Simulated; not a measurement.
# Li2Ge2, r2SCAN: a self-consistent calculation at fixed positions

Program: an electronic-structure code (development build), plane waves with its own PAW datasets. The cell is a known structure type with other elements put in, then strained and with its atoms displaced. It was generated, and needn't be a real material.

## Input

Lengths are in Å, energies in eV and positions fractional. Keys for the starting density, mixing and convergence are left out.

```yaml
crystal:
  lattice:
    - [-0.009485, 3.128528, 3.132794]
    - [3.122446, 0.011348, 3.111961]
    - [3.142476, 3.127725, -0.008682]
  atoms:
    - { symbol: Li, position: [0.51461, 0.482411, 0.471355] }
    - { symbol: Li, position: [0.746255, 0.757177, 0.785636] }
    - { symbol: Ge, position: [0.027826, 0.014982, 0.966664] }
    - { symbol: Ge, position: [0.257698, 0.246063, 0.22682] }
kpoints:
  mp_grid: { grid: [5, 5, 5], shift: [0.5, 0.5, 0.0] }
magnetization:
  spin_polarized: false
scf:
  occupations: { method: methfessel_paxton, width: 0.2657 }
  lower_state_search: "off"
hamiltonian:
  pseudopotentials: { kind: paw }
  xc: r2scan
basis:
  ecutwfc: 500
```

## Result

- Free energy: -9016.0627 eV per cell, -2254.0157 eV per atom (its zero depends on the PAW datasets)
- Energy extrapolated to zero smearing: -9016.0630 eV per cell
- Valence electrons: 34
- k-points at the start of the run: 63
- Spin: not polarised

Electrons near each atom are the smooth valence density's integral over a sphere (radii in Å: Li 1.40, Ge 1.40). The spheres may overlap, only waves up to 11 Å⁻¹ are summed, and the values aren't ionic charges.

| Atom | Electrons |
|---|---|
| Li 1 | 2.79 |
| Li 2 | 2.83 |
| Ge 3 | 12.94 |
| Ge 4 | 12.93 |

Long-wave Fourier components of the smooth valence density, as the integral over the cell of the density times exp(-iG·r), in electrons:

| h k l | d, Å | Re | Im |
|---|---|---|---|
| 1 0 0 | 3.625 | 7.91 | -10.3 |
| 0 0 1 | 3.623 | 10.5 | -6.74 |
| 1 1 1 | 3.610 | 6.85 | 7.58 |
| 0 1 0 | 3.593 | 8.94 | -9.85 |
| 0 1 1 | 3.137 | 0.07 | 0.52 |
| 1 1 0 | 3.127 | -0.36 | -2.33 |
| 1 0 1 | 3.122 | 0.07 | -0.06 |
| 1 0 -1 | 2.225 | 18.1 | -4.52 |
| 1 1 2 | 2.217 | 18.2 | 3.12 |
| 2 1 1 | 2.214 | 18.5 | -1.42 |
| 1 -1 0 | 2.209 | 18.7 | -1.41 |
| 0 1 -1 | 2.205 | 18.4 | -3.12 |
| 1 2 1 | 2.204 | 18.5 | -0.02 |
| 0 1 2 | 1.896 | 2.46 | 6.90 |

This state isn't known to be the ground state.
